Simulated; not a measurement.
# Ge4Bi4, a composed functional: a self-consistent calculation at fixed positions

Program: an electronic-structure code (development build), plane waves with its own PAW datasets. The cell is a known structure type with other elements put in, then strained and with its atoms displaced. It was generated, and needn't be a real material.

## Input

Lengths are in Å, energies in eV and positions fractional. Keys for the starting density, mixing and convergence are left out.

```yaml
crystal:
  lattice:
    - [6.692929, -0.057587, -0.039936]
    - [-0.03467, 4.067971, -0.041965]
    - [-0.043231, -0.075456, 7.193094]
  atoms:
    - { symbol: Ge, position: [0.202429, 0.26216, 0.565919] }
    - { symbol: Ge, position: [0.322646, 0.718622, 0.068728] }
    - { symbol: Ge, position: [0.711107, 0.314495, 0.952023] }
    - { symbol: Ge, position: [0.796542, 0.762824, 0.451464] }
    - { symbol: Bi, position: [0.997661, 0.208214, 0.190803] }
    - { symbol: Bi, position: [0.471971, 0.822563, 0.676841] }
    - { symbol: Bi, position: [0.540648, 0.337506, 0.310025] }
    - { symbol: Bi, position: [0.955552, 0.631502, 0.817191] }
kpoints:
  mp_grid: { grid: [3, 5, 3], shift: [0.5, 0.5, 0.5] }
magnetization:
  spin_polarized: false
scf:
  occupations: { method: fermi_dirac }
  lower_state_search: "off"
hamiltonian:
  pseudopotentials: { kind: paw }
  xc: { exchange: r2scan, correlation: pbesol }
basis:
  ecutwfc: 500
```

## Result

- Free energy: -66930.1049 eV per cell, -8366.2631 eV per atom (its zero depends on the PAW datasets)
- Energy extrapolated to zero smearing: -66930.0344 eV per cell
- Valence electrons: 116
- k-points at the start of the run: 23
- Spin: not polarised

Electrons near each atom are the smooth valence density's integral over a sphere (radii in Å: Ge 1.40, Bi 1.40). The spheres may overlap, only waves up to 11 Å⁻¹ are summed, and the values aren't ionic charges.

| Atom | Electrons |
|---|---|
| Ge 1 | 12.87 |
| Ge 2 | 12.75 |
| Ge 3 | 13.28 |
| Ge 4 | 12.97 |
| Bi 5 | 12.92 |
| Bi 6 | 12.91 |
| Bi 7 | 12.97 |
| Bi 8 | 13.04 |

Long-wave Fourier components of the smooth valence density, as its integral over the cell times exp(-iG·r), in electrons:

| h k l | d, Å | Re | Im |
|---|---|---|---|
| 0 0 1 | 7.191 | -0.58 | -0.92 |
| 1 0 0 | 6.692 | -1.15 | 5.67 |
| 1 0 -1 | 4.929 | 1.85 | 0.79 |
| 1 0 1 | 4.869 | 5.50 | 3.34 |
| 0 1 0 | 4.067 | -11.6 | -1.24 |
| 0 0 2 | 3.596 | 5.92 | -4.10 |
| 0 1 -1 | 3.572 | 7.22 | -0.81 |
| 0 1 1 | 3.509 | -22.1 | -2.29 |
| 1 -1 0 | 3.502 | -1.28 | 0.98 |
| 1 1 0 | 3.449 | -0.75 | -9.16 |
| 2 0 0 | 3.346 | -0.22 | 6.79 |
| 1 0 -2 | 3.184 | 28.0 | -1.47 |
| 1 -1 1 | 3.163 | -29.0 | -12.1 |
| 1 0 2 | 3.151 | -30.0 | 4.12 |

This state isn't known to be the ground state.
